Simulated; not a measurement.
# SbLu, r2SCAN: a self-consistent calculation at fixed positions

Program: an electronic-structure code (development build), plane waves with its own PAW datasets. The cell is a known structure type with other elements put in, at an estimated volume. It was generated, and needn't be a real material.

## Input

Lengths are in Å, energies in eV and positions fractional. Keys for the starting density, mixing and convergence are left out.

```yaml
crystal:
  lattice:
    - [-2.950894, 3.138625, 0.0]
    - [2.950894, 0.0, 3.349823]
    - [2.950894, 3.138625, 0.0]
  atoms:
    - { symbol: Sb, position: [0.0, 0.0, 0.0] }
    - { symbol: Lu, position: [0.5, 0.0, 0.5] }
kpoints:
  mp_grid: { grid: [5, 5, 5], shift: [0.5, 0.5, 0.5] }
magnetization:
  spin_polarized: false
scf:
  occupations: { method: fermi_dirac }
  lower_state_search: "off"
hamiltonian:
  pseudopotentials: { kind: paw }
  xc: r2scan
basis:
  ecutwfc: 500
```

## Result

- Free energy: -21245.0412 eV per cell, -10622.5206 eV per atom (its zero depends on the PAW datasets)
- Energy extrapolated to zero smearing: -21245.0389 eV per cell
- Valence electrons: 40
- k-points at the start of the run: 27
- Spin: not polarised

Electrons near each atom are the smooth valence density's integral over a sphere (radii in Å: Sb 1.40, Lu 1.40). The spheres may overlap, only waves up to 11 Å⁻¹ are summed, and the values aren't ionic charges.

| Atom | Electrons |
|---|---|
| Sb 1 | 13.30 |
| Lu 2 | 22.70 |

Long-wave Fourier components of the smooth valence density, as its integral over the cell times exp(-iG·r), in electrons:

| h k l | d, Å | Re | Im |
|---|---|---|---|
| 0 0 1 | 3.619 | -8.51 | 0.00 |
| 0 1 1 | 3.619 | -8.51 | 0.00 |
| 1 0 0 | 3.619 | -8.51 | 0.00 |
| 1 -1 0 | 3.619 | -8.51 | 0.00 |
| 0 1 0 | 3.350 | 28.0 | 0.00 |
| 1 0 1 | 3.139 | 26.8 | 0.00 |
| 1 -1 -1 | 2.951 | 25.6 | 0.00 |
| 1 -1 1 | 2.290 | 21.1 | 0.00 |
| 1 1 1 | 2.290 | 21.1 | 0.00 |
| 1 0 -1 | 2.214 | 20.4 | 0.00 |
| 1 -2 -1 | 2.214 | 20.4 | 0.00 |
| 0 1 2 | 2.150 | 19.8 | 0.00 |
| 2 -1 0 | 2.150 | 19.8 | 0.00 |
| 0 1 -1 | 1.982 | -6.82 | 0.00 |

This state isn't known to be the ground state.
